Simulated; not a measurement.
# NbO3Sr, PBE: a self-consistent calculation at fixed positions

Program: an electronic-structure code (development build), plane waves with its own PAW datasets. The cell is a known structure type with other elements put in, at an estimated volume. It was generated, and needn't be a real material.

## Input

Lengths are in Å, energies in eV and positions fractional. Keys for the starting density, mixing and convergence are left out.

```yaml
crystal:
  lattice:
    - [4.0230218, 0.0, 0.0]
    - [0.0, 4.0230218, 0.0]
    - [0.0, 0.0, 4.0230218]
  atoms:
    - { symbol: Nb, position: [0.0, 0.0, 0.0], spin: 1.0 }
    - { symbol: O, position: [0.5, 0.0, 0.0] }
    - { symbol: O, position: [0.0, 0.5, 0.0] }
    - { symbol: O, position: [0.0, 0.0, 0.5] }
    - { symbol: Sr, position: [0.5, 0.5, 0.5] }
kpoints:
  mp_grid: { grid: [5, 5, 5], shift: [0.0, 0.0, 0.0] }
magnetization:
  spin_polarized: true
scf:
  occupations: { method: fermi_dirac }
hamiltonian:
  pseudopotentials: { kind: paw }
  xc: pbe
basis:
  ecutwfc: 420
```

## Result

- Free energy: -9805.4629 eV per cell, -1961.0926 eV per atom (its zero depends on the PAW datasets)
- Energy extrapolated to zero smearing: -9805.4333 eV per cell
- Valence electrons: 41
- k-points at the start of the run: 10
- Spin: collinear, with every site's spin moment under 0.01 μB

Electrons near each atom are the smooth valence density's integral over a sphere (radii in Å: Nb 1.40, O 0.95, Sr 1.40). The spheres may overlap, only waves up to 11 Å⁻¹ are summed, and the values aren't ionic charges.

| Atom | Electrons |
|---|---|
| Nb 1 | 12.10 |
| O 2 | 5.76 |
| O 3 | 5.76 |
| O 4 | 5.76 |
| Sr 5 | 8.02 |

Long-wave Fourier components of the smooth valence density, as its integral over the cell times exp(-iG·r), in electrons:

| h k l | d, Å | Re | Im |
|---|---|---|---|
| 0 0 1 | 4.023 | 7.72 | 0.00 |
| 0 1 0 | 4.023 | 7.72 | 0.00 |
| 1 0 0 | 4.023 | 7.72 | 0.00 |
| 0 1 1 | 2.845 | 6.30 | 0.00 |
| 0 1 -1 | 2.845 | 6.30 | 0.00 |
| 1 0 1 | 2.845 | 6.30 | 0.00 |
| 1 0 -1 | 2.845 | 6.30 | 0.00 |
| 1 1 0 | 2.845 | 6.30 | 0.00 |
| 1 -1 0 | 2.845 | 6.30 | 0.00 |
| 1 1 1 | 2.323 | -9.30 | 0.00 |
| 1 1 -1 | 2.323 | -9.30 | 0.00 |
| 1 -1 1 | 2.323 | -9.30 | 0.00 |
| 1 -1 -1 | 2.323 | -9.30 | 0.00 |
| 0 0 2 | 2.011 | 15.3 | 0.00 |

This state isn't known to be the ground state.
